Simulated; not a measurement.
# S4Al2Cd, r2SCAN: a self-consistent calculation at fixed positions

Program: an electronic-structure code (development build), plane waves with its own PAW datasets. The cell is a known structure type with other elements put in, at an estimated volume. It was generated, and needn't be a real material.

## Input

Lengths are in Å, energies in eV and positions fractional. Keys for the starting density, mixing and convergence are left out.

```yaml
crystal:
  lattice:
    - [0.0, 5.554349, 0.0]
    - [5.554349, 0.0, 0.0]
    - [2.777175, 2.777175, -5.160993]
  atoms:
    - { symbol: S, position: [0.405, 0.405, 0.73] }
    - { symbol: S, position: [0.595, 0.135, 0.27] }
    - { symbol: S, position: [0.865, 0.865, 0.73] }
    - { symbol: S, position: [0.135, 0.595, 0.27] }
    - { symbol: Al, position: [0.75, 0.25, 0.5] }
    - { symbol: Al, position: [0.5, 0.5, 0.0] }
    - { symbol: Cd, position: [0.0, 0.0, 0.0] }
kpoints:
  mp_grid: { grid: [4, 4, 4], shift: [0.0, 0.0, 0.5] }
magnetization:
  spin_polarized: false
scf:
  occupations: { method: fermi_dirac }
  lower_state_search: "off"
hamiltonian:
  pseudopotentials: { kind: paw }
  xc: r2scan
basis:
  ecutwfc: 500
```

## Result

- Free energy: -12980.3383 eV per cell, -1854.3340 eV per atom (its zero depends on the PAW datasets)
- Energy extrapolated to zero smearing: -12980.3383 eV per cell
- Valence electrons: 50
- k-points at the start of the run: 12
- Spin: not polarised

Electrons near each atom are the smooth valence density's integral over a sphere (radii in Å: S 1.32, Al 1.40, Cd 1.40). The spheres may overlap, only waves up to 11 Å⁻¹ are summed, and the values aren't ionic charges.

| Atom | Electrons |
|---|---|
| S 1 | 5.45 |
| S 2 | 5.45 |
| S 3 | 5.45 |
| S 4 | 5.45 |
| Al 5 | 2.32 |
| Al 6 | 2.38 |
| Cd 7 | 18.74 |

Long-wave Fourier components of the smooth valence density, as its integral over the cell times exp(-iG·r), in electrons:

| h k l | d, Å | Re | Im |
|---|---|---|---|
| 0 0 1 | 5.161 | 14.8 | 0.00 |
| 0 1 0 | 4.891 | 13.9 | -1.42 |
| 1 0 0 | 4.891 | 13.9 | 1.42 |
| 0 1 1 | 4.891 | 13.9 | 1.42 |
| 1 0 1 | 4.891 | 13.9 | -1.42 |
| 1 1 1 | 3.928 | 15.7 | 0.00 |
| 1 -1 0 | 3.928 | 15.7 | 0.00 |
| 1 1 0 | 3.125 | 14.8 | 11.2 |
| 1 1 2 | 3.125 | 14.8 | -11.2 |
| 1 -1 1 | 3.125 | 14.8 | 11.2 |
| 1 -1 -1 | 3.125 | 14.8 | -11.2 |
| 0 1 -1 | 2.925 | 13.9 | 0.23 |
| 1 0 -1 | 2.925 | 13.9 | -0.23 |
| 0 1 2 | 2.925 | 13.9 | -0.23 |

This state isn't known to be the ground state.
